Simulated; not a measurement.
# Si2Sn5Ir6, r2SCAN: a self-consistent calculation at fixed positions

Program: an electronic-structure code (development build), plane waves with its own PAW datasets. The cell is a known structure type with other elements put in, at an estimated volume. It was generated, and needn't be a real material.

## Input

Lengths are in Å, energies in eV and positions fractional. Keys for the starting density, mixing and convergence are left out.

```yaml
crystal:
  lattice:
    - [3.363906, 5.826452, 0.0]
    - [-3.363906, 5.826452, 0.0]
    - [0.0, 0.0, 5.726244]
  atoms:
    - { symbol: Si, position: [0.0, 0.0, 0.5] }
    - { symbol: Sn, position: [0.0, 0.5982, 0.0] }
    - { symbol: Sn, position: [0.5982, 0.4018, 0.0] }
    - { symbol: Sn, position: [0.4018, 0.0, 0.0] }
    - { symbol: Si, position: [0.0, 0.0, 0.0] }
    - { symbol: Sn, position: [0.3333, 0.3334, 0.5] }
    - { symbol: Sn, position: [0.6667, 0.6666, 0.5] }
    - { symbol: Ir, position: [0.2551, 0.7449, 0.2542] }
    - { symbol: Ir, position: [0.7449, 0.0, 0.7458] }
    - { symbol: Ir, position: [0.0, 0.2551, 0.2542] }
    - { symbol: Ir, position: [0.2551, 0.7449, 0.7458] }
    - { symbol: Ir, position: [0.7449, 0.0, 0.2542] }
    - { symbol: Ir, position: [0.0, 0.2551, 0.7458] }
kpoints:
  mp_grid: { grid: [3, 3, 3], shift: [0.0, 0.0, 0.0] }
magnetization:
  spin_polarized: false
scf:
  occupations: { method: tetrahedron }
  lower_state_search: "off"
hamiltonian:
  pseudopotentials: { kind: paw }
  xc: r2scan
basis:
  ecutwfc: 500
```

## Result

- Free energy: -103165.4091 eV per cell, -7935.8007 eV per atom (its zero depends on the PAW datasets)
- Valence electrons: 180
- k-points at the start of the run: 8
- Spin: not polarised

Electrons near each atom are the smooth valence density's integral over a sphere (radii in Å: Si 1.40, Sn 1.40, Ir 1.40). The spheres may overlap, only waves up to 11 Å⁻¹ are summed, and the values aren't ionic charges.

| Atom | Electrons |
|---|---|
| Si 1 | 5.58 |
| Sn 2 | 12.39 |
| Sn 3 | 12.39 |
| Sn 4 | 12.39 |
| Si 5 | 5.57 |
| Sn 6 | 12.19 |
| Sn 7 | 12.19 |
| Ir 8 | 16.43 |
| Ir 9 | 16.44 |
| Ir 10 | 16.43 |
| Ir 11 | 16.43 |
| Ir 12 | 16.44 |
| Ir 13 | 16.43 |

Long-wave Fourier components of the smooth valence density, as its integral over the cell times exp(-iG·r), in electrons:

| h k l | d, Å | Re | Im |
|---|---|---|---|
| 0 1 0 | 5.827 | 13.9 | 0.00 |
| 1 0 0 | 5.827 | 13.9 | 0.00 |
| 1 1 0 | 5.827 | 13.9 | 0.00 |
| 0 0 1 | 5.726 | 9.28 | 0.00 |
| 0 1 1 | 4.084 | 3.15 | 0.00 |
| 0 1 -1 | 4.084 | 3.15 | 0.00 |
| 1 0 1 | 4.084 | 3.14 | 0.00 |
| 1 0 -1 | 4.084 | 3.14 | 0.00 |
| 1 1 1 | 4.084 | 3.14 | 0.00 |
| 1 1 -1 | 4.084 | 3.14 | 0.00 |
| 1 2 0 | 3.364 | -14.4 | 26.9 |
| 1 -1 0 | 3.364 | -14.4 | 26.9 |
| 2 1 0 | 3.364 | -14.4 | -26.9 |
| 0 2 0 | 2.913 | -12.0 | 0.00 |

This state isn't known to be the ground state.
